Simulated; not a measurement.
# H8Mo8, r2SCAN: a self-consistent calculation at fixed positions

Program: an electronic-structure code (development build), plane waves with its own PAW datasets. The cell is a known structure type with other elements put in, then strained and with its atoms displaced. It was generated, and needn't be a real material.

## Input

Lengths are in Å, energies in eV and positions fractional. Keys for the starting density, mixing and convergence are left out.

```yaml
crystal:
  lattice:
    - [2.832416, 4.879028, 0.063083]
    - [-5.630931, -0.019578, 0.085533]
    - [-0.083777, 0.119716, 5.436154]
  atoms:
    - { symbol: H, position: [0.659558, 0.318207, 0.83972] }
    - { symbol: H, position: [0.336816, 0.658081, 0.323241] }
    - { symbol: Mo, position: [0.015732, 0.012298, 0.536742] }
    - { symbol: Mo, position: [0.001955, 0.005944, 0.067347] }
    - { symbol: Mo, position: [0.518297, 0.0244, 0.544156] }
    - { symbol: Mo, position: [0.507181, 0.520375, 0.068435] }
    - { symbol: Mo, position: [0.973718, 0.485751, 0.56362] }
    - { symbol: Mo, position: [0.480026, 0.95861, 0.065213] }
    - { symbol: Mo, position: [0.49239, 0.481585, 0.565544] }
    - { symbol: Mo, position: [0.01984, 0.516274, 0.054642] }
    - { symbol: H, position: [0.848202, 0.662421, 0.274539] }
    - { symbol: H, position: [0.153355, 0.809326, 0.802187] }
    - { symbol: H, position: [0.345496, 0.165594, 0.290794] }
    - { symbol: H, position: [0.165567, 0.337379, 0.82969] }
    - { symbol: H, position: [0.811737, 0.156528, 0.287174] }
    - { symbol: H, position: [0.643648, 0.823965, 0.814069] }
kpoints:
  mp_grid: { grid: [4, 4, 4], shift: [0.5, 0.5, 0.5] }
magnetization:
  spin_polarized: false
scf:
  occupations: { method: fermi_dirac, width: 0.0649 }
  lower_state_search: "off"
hamiltonian:
  pseudopotentials: { kind: paw }
  xc: r2scan
basis:
  ecutwfc: 500
```

## Result

- Free energy: -39859.1612 eV per cell, -2491.1976 eV per atom (its zero depends on the PAW datasets)
- Energy extrapolated to zero smearing: -39859.0706 eV per cell
- Valence electrons: 120
- k-points at the start of the run: 32
- Spin: not polarised

Electrons near each atom are the smooth valence density's integral over a sphere (radii in Å: H 0.66, Mo 1.40). The spheres may overlap, only waves up to 11 Å⁻¹ are summed, and the values aren't ionic charges.

| Atom | Electrons |
|---|---|
| H 1 | 0.67 |
| H 2 | 0.69 |
| Mo 3 | 12.86 |
| Mo 4 | 12.94 |
| Mo 5 | 12.94 |
| Mo 6 | 12.98 |
| Mo 7 | 12.89 |
| Mo 8 | 13.05 |
| Mo 9 | 12.88 |
| Mo 10 | 13.01 |
| H 11 | 0.70 |
| H 12 | 0.68 |
| H 13 | 0.70 |
| H 14 | 0.68 |
| H 15 | 0.70 |
| H 16 | 0.68 |

Long-wave Fourier components of the smooth valence density, as the integral over the cell of the density times exp(-iG·r), in electrons:

| h k l | d, Å | Re | Im |
|---|---|---|---|
| 0 0 1 | 5.430 | -0.51 | -3.35 |
| 1 -1 0 | 4.889 | -0.28 | 0.70 |
| 1 0 0 | 4.866 | -0.30 | -0.93 |
| 0 1 0 | 4.856 | -0.38 | 0.21 |
| 0 1 1 | 3.710 | 1.46 | 4.35 |
| 1 0 1 | 3.705 | -0.79 | -2.76 |
| 1 -1 -1 | 3.642 | -1.82 | 5.20 |
| 1 -1 1 | 3.625 | 1.13 | 2.68 |
| 1 0 -1 | 3.547 | 1.31 | -2.82 |
| 0 1 -1 | 3.535 | -4.07 | 10.5 |
| 2 -1 0 | 2.820 | 0.27 | -2.61 |
| 1 -2 0 | 2.814 | 0.97 | 2.55 |
| 1 1 0 | 2.801 | 0.86 | -2.34 |
| 0 0 2 | 2.715 | 37.6 | -33.8 |

This state isn't known to be the ground state.
